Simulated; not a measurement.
# Pb2Se6Ag2, PBE: a self-consistent calculation at fixed positions

Program: an electronic-structure code (development build), plane waves with its own PAW datasets. The cell is a known structure type with other elements put in, then strained and with its atoms displaced. It was generated, and needn't be a real material.

## Input

Lengths are in Å, energies in eV and positions fractional. Keys for the starting density, mixing and convergence are left out.

```yaml
crystal:
  lattice:
    - [3.782211, -0.008885, -0.051667]
    - [1.909611, -7.672976, 0.056457]
    - [0.118603, 0.090697, -8.645664]
  atoms:
    - { symbol: Pb, position: [0.289022, 0.478021, 0.775398] }
    - { symbol: Pb, position: [0.614511, 0.546598, 0.292814] }
    - { symbol: Se, position: [0.906907, 0.193907, 0.747907] }
    - { symbol: Se, position: [0.098622, 0.788197, 0.255619] }
    - { symbol: Ag, position: [0.980855, 0.989397, 0.494343] }
    - { symbol: Ag, position: [0.076431, 0.992386, 0.017113] }
    - { symbol: Se, position: [0.690725, 0.658504, 0.566498] }
    - { symbol: Se, position: [0.336801, 0.33598, 0.085663] }
    - { symbol: Se, position: [0.394965, 0.317814, 0.443242] }
    - { symbol: Se, position: [0.605546, 0.65325, 0.920411] }
kpoints:
  mp_grid: { grid: [5, 3, 2], shift: [0.5, 0.5, 0.5] }
magnetization:
  spin_polarized: false
scf:
  occupations: { method: fermi_dirac }
  lower_state_search: "off"
hamiltonian:
  pseudopotentials: { kind: paw }
  xc: pbe
basis:
  ecutwfc: 420
```

## Result

- Free energy: -71804.3688 eV per cell, -7180.4369 eV per atom (its zero depends on the PAW datasets)
- Energy extrapolated to zero smearing: -71804.2318 eV per cell
- Valence electrons: 162
- k-points at the start of the run: 15
- Spin: not polarised

Electrons near each atom are the smooth valence density's integral over a sphere (radii in Å: Pb 1.40, Se 1.40, Ag 1.40). The spheres may overlap, only waves up to 11 Å⁻¹ are summed, and the values aren't ionic charges.

| Atom | Electrons |
|---|---|
| Pb 1 | 12.12 |
| Pb 2 | 12.25 |
| Se 3 | 14.87 |
| Se 4 | 15.16 |
| Ag 5 | 17.91 |
| Ag 6 | 17.83 |
| Se 7 | 14.95 |
| Se 8 | 14.81 |
| Se 9 | 14.88 |
| Se 10 | 15.04 |

Long-wave Fourier components of the smooth valence density, as its integral over the cell times exp(-iG·r), in electrons:

| h k l | d, Å | Re | Im |
|---|---|---|---|
| 0 0 1 | 8.642 | -3.94 | -1.89 |
| 0 1 0 | 7.667 | -10.7 | 2.75 |
| 0 1 -1 | 5.797 | -10.7 | 1.94 |
| 0 1 1 | 5.676 | 10.7 | -3.46 |
| 0 0 2 | 4.321 | 18.1 | 4.94 |
| 0 2 0 | 3.834 | 1.59 | -4.22 |
| 0 1 -2 | 3.799 | 27.0 | 7.07 |
| 0 1 2 | 3.730 | 17.2 | -8.71 |
| 1 1 0 | 3.676 | 35.4 | -0.77 |
| 1 0 0 | 3.667 | 8.08 | -6.99 |
| 0 2 -1 | 3.532 | -21.5 | -0.70 |
| 0 2 1 | 3.477 | 27.8 | 4.15 |
| 1 0 1 | 3.415 | -17.4 | -13.4 |
| 1 1 1 | 3.409 | 18.7 | -12.6 |

This state isn't known to be the ground state.
